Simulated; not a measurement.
# P4Co2Yb, PBE: a self-consistent calculation at fixed positions

Program: an electronic-structure code (development build), plane waves with its own PAW datasets. The cell is a crystal's, with a point defect. It was generated, and needn't be a real material.

## Input

Lengths are in Å, energies in eV and positions fractional. Keys for the starting density, mixing and convergence are left out.

```yaml
crystal:
  lattice:
    - [3.848015, -0.01933, -0.086962]
    - [-0.01933, 3.936257, -0.153848]
    - [-0.200836, -0.355308, 8.646843]
  atoms:
    - { symbol: P, position: [0.763609, 0.256606, 0.999365] }
    - { symbol: P, position: [0.260066, 0.747601, 0.000472] }
    - { symbol: P, position: [0.238089, 0.247156, 0.644987] }
    - { symbol: P, position: [0.733862, 0.763501, 0.342815] }
    - { symbol: Co, position: [0.768216, 0.251311, 0.489497] }
    - { symbol: Co, position: [0.242838, 0.741355, 0.499515] }
    - { symbol: Yb, position: [0.234057, 0.240663, 0.247212] }
kpoints:
  mp_grid: { grid: [5, 5, 2], shift: [0.0, 0.0, 0.5] }
magnetization:
  spin_polarized: false
scf:
  occupations: { method: fermi_dirac, width: 0.0175 }
  lower_state_search: "off"
hamiltonian:
  pseudopotentials: { kind: paw }
  xc: pbe
basis:
  ecutwfc: 420
```

## Result

- Free energy: -27071.4144 eV per cell, -3867.3449 eV per atom (its zero depends on the PAW datasets)
- Energy extrapolated to zero smearing: -27071.4093 eV per cell
- Valence electrons: 78
- k-points at the start of the run: 25
- Spin: not polarised

Electrons near each atom are the smooth valence density's integral over a sphere (radii in Å: P 1.39, Co 1.39, Yb 1.40). The spheres may overlap, only waves up to 11 Å⁻¹ are summed, and the values aren't ionic charges.

| Atom | Electrons |
|---|---|
| P 1 | 4.15 |
| P 2 | 4.14 |
| P 3 | 4.49 |
| P 4 | 4.81 |
| Co 5 | 16.98 |
| Co 6 | 16.88 |
| Yb 7 | 22.21 |

Long-wave Fourier components of the smooth valence density, as its integral over the cell times exp(-iG·r), in electrons:

| h k l | d, Å | Re | Im |
|---|---|---|---|
| 0 0 1 | 8.620 | -28.5 | -23.9 |
| 0 0 2 | 4.310 | 13.4 | 1.22 |
| 0 1 0 | 3.926 | 0.37 | -18.7 |
| 1 0 0 | 3.845 | 4.11 | -18.5 |
| 0 1 -1 | 3.687 | 15.7 | 1.03 |
| 1 0 -1 | 3.574 | 11.2 | 1.50 |
| 0 1 1 | 3.469 | -14.3 | -1.35 |
| 1 0 1 | 3.452 | -15.2 | -1.64 |
| 0 1 -2 | 3.026 | 0.39 | 16.2 |
| 1 0 -2 | 2.938 | 5.72 | 15.8 |
| 0 0 3 | 2.873 | -19.3 | 13.6 |
| 1 0 2 | 2.805 | -4.39 | 15.0 |
| 0 1 2 | 2.793 | -3.55 | 15.4 |
| 1 -1 0 | 2.765 | -8.47 | 2.60 |

This state isn't known to be the ground state.
